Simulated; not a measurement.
# O4Os2, PBEsol: a self-consistent calculation at fixed positions

Program: an electronic-structure code (development build), plane waves with its own PAW datasets. The cell matches entry 1538149 of the Crystallography Open Database, at 0.961 times its volume per atom.

## Input

Lengths are in Å, energies in eV and positions fractional. Keys for the starting density, mixing and convergence are left out.

```yaml
crystal:
  lattice:
    - [4.45924814, 0.0, 0.0]
    - [0.0, 4.45924814, 0.0]
    - [0.0, 0.0, 3.15374133]
  atoms:
    - { symbol: O, position: [0.313, 0.313, 0.0] }
    - { symbol: O, position: [0.187, 0.813, 0.5] }
    - { symbol: O, position: [0.687, 0.687, 0.0] }
    - { symbol: O, position: [0.813, 0.187, 0.5] }
    - { symbol: Os, position: [0.0, 0.0, 0.0], spin: 2, spin_axis: [-0.47507, -0.73679, 0.48109] }
    - { symbol: Os, position: [0.5, 0.5, 0.5], spin: 2, spin_axis: [0.71037, -0.70168, 0.055] }
kpoints:
  mp_grid: { grid: [4, 4, 6], shift: [0.0, 0.0, 0.0] }
magnetization:
  noncollinear: true
  spin_orbit: false
scf:
  occupations: { method: fermi_dirac }
hamiltonian:
  pseudopotentials: { kind: paw }
  xc: pbesol
basis:
  ecutwfc: 420
```

## Result

- Free energy: -24741.1129 eV per cell, -4123.5188 eV per atom (its zero depends on the PAW datasets)
- Energy extrapolated to zero smearing: -24741.0551 eV per cell
- Valence electrons: 56
- k-points at the start of the run: 24
- Spin: spinor wavefunctions, with every site's spin moment under 0.01 μB

Electrons near each atom are the smooth valence density's integral over a sphere (radii in Å: O 0.95, Os 1.40). The spheres may overlap, only waves up to 11 Å⁻¹ are summed, and the values aren't ionic charges.

| Atom | Electrons |
|---|---|
| O 1 | 5.80 |
| O 2 | 5.80 |
| O 3 | 5.80 |
| O 4 | 5.80 |
| Os 5 | 15.61 |
| Os 6 | 15.61 |

Long-wave Fourier components of the smooth valence density, as its integral over the cell times exp(-iG·r), in electrons:

| h k l | d, Å | Re | Im |
|---|---|---|---|
| 1 1 0 | 3.153 | 21.4 | 0.00 |
| 1 -1 0 | 3.153 | 21.4 | 0.00 |
| 0 1 1 | 2.575 | 9.10 | 0.00 |
| 0 1 -1 | 2.575 | 9.10 | 0.00 |
| 1 0 1 | 2.575 | 9.10 | 0.00 |
| 1 0 -1 | 2.575 | 9.10 | 0.00 |
| 1 1 1 | 2.230 | -11.5 | 0.00 |
| 1 1 -1 | 2.230 | -11.5 | 0.00 |
| 1 -1 1 | 2.230 | 11.5 | 0.00 |
| 1 -1 -1 | 2.230 | 11.5 | 0.00 |
| 0 2 0 | 2.230 | 2.83 | 0.00 |
| 2 0 0 | 2.230 | 2.83 | 0.00 |
| 1 2 0 | 1.994 | 7.95 | 0.00 |
| 1 -2 0 | 1.994 | -7.95 | 0.00 |

This state isn't known to be the ground state.
